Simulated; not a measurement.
# SbNaF6, a composed functional: a self-consistent calculation at fixed positions

Program: an electronic-structure code (development build), plane waves with its own PAW datasets. The cell matches entry 2101697 of the Crystallography Open Database, at 0.985 times its volume per atom.

## Input

Lengths are in Å, energies in eV and positions fractional. Keys for the starting density, mixing and convergence are left out.

```yaml
crystal:
  lattice:
    - [0.0, 4.077708, 4.077708]
    - [4.077708, 0.0, 4.077708]
    - [4.077708, 4.077708, 0.0]
  atoms:
    - { symbol: Sb, position: [0.0, 0.0, 0.0] }
    - { symbol: Na, position: [0.5, 0.5, 0.5] }
    - { symbol: F, position: [0.774, 0.226, 0.226] }
    - { symbol: F, position: [0.226, 0.774, 0.226] }
    - { symbol: F, position: [0.226, 0.774, 0.774] }
    - { symbol: F, position: [0.774, 0.226, 0.774] }
    - { symbol: F, position: [0.226, 0.226, 0.774] }
    - { symbol: F, position: [0.774, 0.774, 0.226] }
kpoints:
  mp_grid: { grid: [4, 4, 4], shift: [0.0, 0.0, 0.0] }
magnetization:
  spin_polarized: false
scf:
  occupations: { method: gaussian, width: 0.0172 }
  lower_state_search: "off"
hamiltonian:
  pseudopotentials: { kind: paw }
  xc: { exchange: r2scan, correlation: pbe }
basis:
  ecutwfc: 500
```

## Result

- Free energy: -12850.6492 eV per cell, -1606.3311 eV per atom (its zero depends on the PAW datasets)
- Energy extrapolated to zero smearing: -12850.6492 eV per cell
- Valence electrons: 66
- k-points at the start of the run: 8
- Spin: not polarised

Electrons near each atom are the smooth valence density's integral over a sphere (radii in Å: Sb 1.40, Na 1.40, F 0.96). The spheres may overlap, only waves up to 11 Å⁻¹ are summed, and the values aren't ionic charges.

| Atom | Electrons |
|---|---|
| Sb 1 | 14.91 |
| Na 2 | 8.41 |
| F 3 | 6.84 |
| F 4 | 6.84 |
| F 5 | 6.84 |
| F 6 | 6.84 |
| F 7 | 6.84 |
| F 8 | 6.84 |

Long-wave Fourier components of the smooth valence density, as its integral over the cell times exp(-iG·r), in electrons:

| h k l | d, Å | Re | Im |
|---|---|---|---|
| 0 0 1 | 4.708 | 9.37 | 0.00 |
| 0 1 0 | 4.708 | 9.37 | 0.00 |
| 1 0 0 | 4.708 | 9.37 | 0.00 |
| 1 1 1 | 4.708 | 9.37 | 0.00 |
| 0 1 1 | 4.078 | 30.8 | 0.00 |
| 1 0 1 | 4.078 | 30.8 | 0.00 |
| 1 1 0 | 4.078 | 30.8 | 0.00 |
| 0 1 -1 | 2.883 | 5.11 | 0.00 |
| 1 0 -1 | 2.883 | 5.11 | 0.00 |
| 1 1 2 | 2.883 | 5.11 | 0.00 |
| 1 2 1 | 2.883 | 5.11 | 0.00 |
| 1 -1 0 | 2.883 | 5.11 | 0.00 |
| 2 1 1 | 2.883 | 5.11 | 0.00 |
| 0 1 2 | 2.459 | -0.05 | 0.00 |

This state isn't known to be the ground state.
